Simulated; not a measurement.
# Co9Ta3, PBE: a self-consistent calculation at fixed positions

Program: an electronic-structure code (development build), plane waves with its own PAW datasets. The cell is disordered. It was generated, and needn't be a real material.

## Input

Lengths are in Å, energies in eV and positions fractional. Keys for the starting density, mixing and convergence are left out.

```yaml
crystal:
  lattice:
    - [6.21741, -0.169725, -0.024403]
    - [0.197868, 4.977027, -0.707848]
    - [0.997634, 0.2222, 4.828831]
  atoms:
    - { symbol: Co, position: [0.012, 0.828342, 0.510717] }
    - { symbol: Co, position: [0.61177, 0.922894, 0.871761] }
    - { symbol: Co, position: [0.998453, 0.267131, 0.330071] }
    - { symbol: Co, position: [0.8787, 0.195492, 0.767041] }
    - { symbol: Co, position: [0.32401, 0.155211, 0.099721] }
    - { symbol: Co, position: [0.330808, 0.983461, 0.674162] }
    - { symbol: Co, position: [0.144974, 0.474418, 0.66312] }
    - { symbol: Co, position: [0.412671, 0.691837, 0.305994] }
    - { symbol: Co, position: [0.729004, 0.525795, 0.064931] }
    - { symbol: Ta, position: [0.684752, 0.542515, 0.5718] }
    - { symbol: Ta, position: [0.63989, 0.08208, 0.320339] }
    - { symbol: Ta, position: [0.020888, 0.851254, 0.015361] }
kpoints:
  mp_grid: { grid: [3, 4, 4], shift: [0.5, 0.5, 0.5] }
magnetization:
  spin_polarized: false
scf:
  occupations: { method: fermi_dirac }
  lower_state_search: "off"
hamiltonian:
  pseudopotentials: { kind: paw }
  xc: pbe
basis:
  ecutwfc: 420
```

## Result

- Free energy: -75925.1730 eV per cell, -6327.0977 eV per atom (its zero depends on the PAW datasets)
- Energy extrapolated to zero smearing: -75924.8518 eV per cell
- Valence electrons: 192
- k-points at the start of the run: 24
- Spin: not polarised

Electrons near each atom are the smooth valence density's integral over a sphere (radii in Å: Co 1.39, Ta 1.40). The spheres may overlap, only waves up to 11 Å⁻¹ are summed, and the values aren't ionic charges.

| Atom | Electrons |
|---|---|
| Co 1 | 17.45 |
| Co 2 | 17.73 |
| Co 3 | 17.54 |
| Co 4 | 17.75 |
| Co 5 | 17.20 |
| Co 6 | 17.39 |
| Co 7 | 17.04 |
| Co 8 | 17.16 |
| Co 9 | 17.43 |
| Ta 10 | 11.71 |
| Ta 11 | 11.75 |
| Ta 12 | 11.65 |

Long-wave Fourier components of the smooth valence density, as its integral over the cell times exp(-iG·r), in electrons:

| h k l | d, Å | Re | Im |
|---|---|---|---|
| 1 0 0 | 6.095 | 9.71 | 4.06 |
| 0 1 0 | 5.010 | 17.3 | 0.02 |
| 0 0 1 | 4.820 | -7.36 | 5.38 |
| 1 0 1 | 4.210 | -19.3 | 25.0 |
| 1 1 0 | 3.929 | -8.49 | -27.4 |
| 1 -1 0 | 3.814 | -11.9 | 5.03 |
| 0 1 -1 | 3.640 | 9.71 | -18.4 |
| 1 0 -1 | 3.461 | -15.6 | 3.97 |
| 0 1 1 | 3.328 | 6.13 | 3.61 |
| 1 -1 1 | 3.318 | 5.96 | -28.0 |
| 1 1 1 | 3.136 | -25.6 | -14.3 |
| 2 0 0 | 3.048 | 4.74 | 2.08 |
| 1 1 -1 | 2.962 | -6.91 | 4.39 |
| 2 0 1 | 2.844 | -11.8 | -11.5 |

This state isn't known to be the ground state.
